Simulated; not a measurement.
# Se6As4, PBEsol: a self-consistent calculation at fixed positions

Program: an electronic-structure code (development build), plane waves with its own PAW datasets. The cell is a known structure type with other elements put in, at an estimated volume. It was generated, and needn't be a real material.

## Input

Lengths are in Å, energies in eV and positions fractional. Keys for the starting density, mixing and convergence are left out.

```yaml
crystal:
  lattice:
    - [0.0, 6.998154, 0.0]
    - [6.072692, -3.499077, 0.0]
    - [3.931673, 0.0, -6.517621]
  atoms:
    - { symbol: Se, position: [0.75, 0.3334, 0.0] }
    - { symbol: Se, position: [0.5834, 0.3334, 0.5] }
    - { symbol: Se, position: [0.0833, 0.0, 0.0] }
    - { symbol: Se, position: [0.9167, 0.0, 0.5] }
    - { symbol: Se, position: [0.4166, 0.6666, 0.0] }
    - { symbol: Se, position: [0.25, 0.6666, 0.5] }
    - { symbol: As, position: [0.4583, 0.0832, 0.875] }
    - { symbol: As, position: [0.6249, 0.0832, 0.375] }
    - { symbol: As, position: [0.125, 0.4166, 0.875] }
    - { symbol: As, position: [0.2916, 0.4166, 0.375] }
kpoints:
  mp_grid: { grid: [3, 4, 3], shift: [0.0, 0.5, 0.5] }
magnetization:
  spin_polarized: false
scf:
  occupations: { method: fermi_dirac }
  lower_state_search: "off"
hamiltonian:
  pseudopotentials: { kind: paw }
  xc: pbesol
basis:
  ecutwfc: 420
```

## Result

- Free energy: -51794.6694 eV per cell, -5179.4669 eV per atom (its zero depends on the PAW datasets)
- Energy extrapolated to zero smearing: -51794.6499 eV per cell
- Valence electrons: 156
- k-points at the start of the run: 18
- Spin: not polarised

Electrons near each atom are the smooth valence density's integral over a sphere (radii in Å: Se 1.40, As 1.40). The spheres may overlap, only waves up to 11 Å⁻¹ are summed, and the values aren't ionic charges.

| Atom | Electrons |
|---|---|
| Se 1 | 15.04 |
| Se 2 | 15.04 |
| Se 3 | 14.88 |
| Se 4 | 14.88 |
| Se 5 | 15.04 |
| Se 6 | 15.04 |
| As 7 | 13.99 |
| As 8 | 13.99 |
| As 9 | 13.99 |
| As 10 | 13.99 |

Long-wave Fourier components of the smooth valence density, as its integral over the cell times exp(-iG·r), in electrons:

| h k l | d, Å | Re | Im |
|---|---|---|---|
| 1 0 0 | 5.806 | -15.9 | -16.0 |
| 1 -1 0 | 5.806 | -15.9 | 16.0 |
| 0 1 0 | 5.200 | 0.14 | -25.4 |
| 1 0 1 | 5.132 | 12.6 | -0.07 |
| 1 -1 -1 | 5.132 | -12.6 | -0.07 |
| 1 0 -1 | 3.822 | 0.02 | -11.3 |
| 1 -1 1 | 3.822 | -0.02 | -11.3 |
| 0 1 2 | 3.775 | 22.4 | 0.04 |
| 1 1 1 | 3.504 | -0.03 | -57.4 |
| 1 -2 -1 | 3.504 | 0.03 | -57.4 |
| 2 -1 0 | 3.499 | 57.4 | 0.00 |
| 1 0 2 | 3.273 | 12.7 | -12.8 |
| 1 -1 -2 | 3.273 | 12.7 | 12.8 |
| 0 0 2 | 3.259 | 68.5 | 41.9 |

This state isn't known to be the ground state.
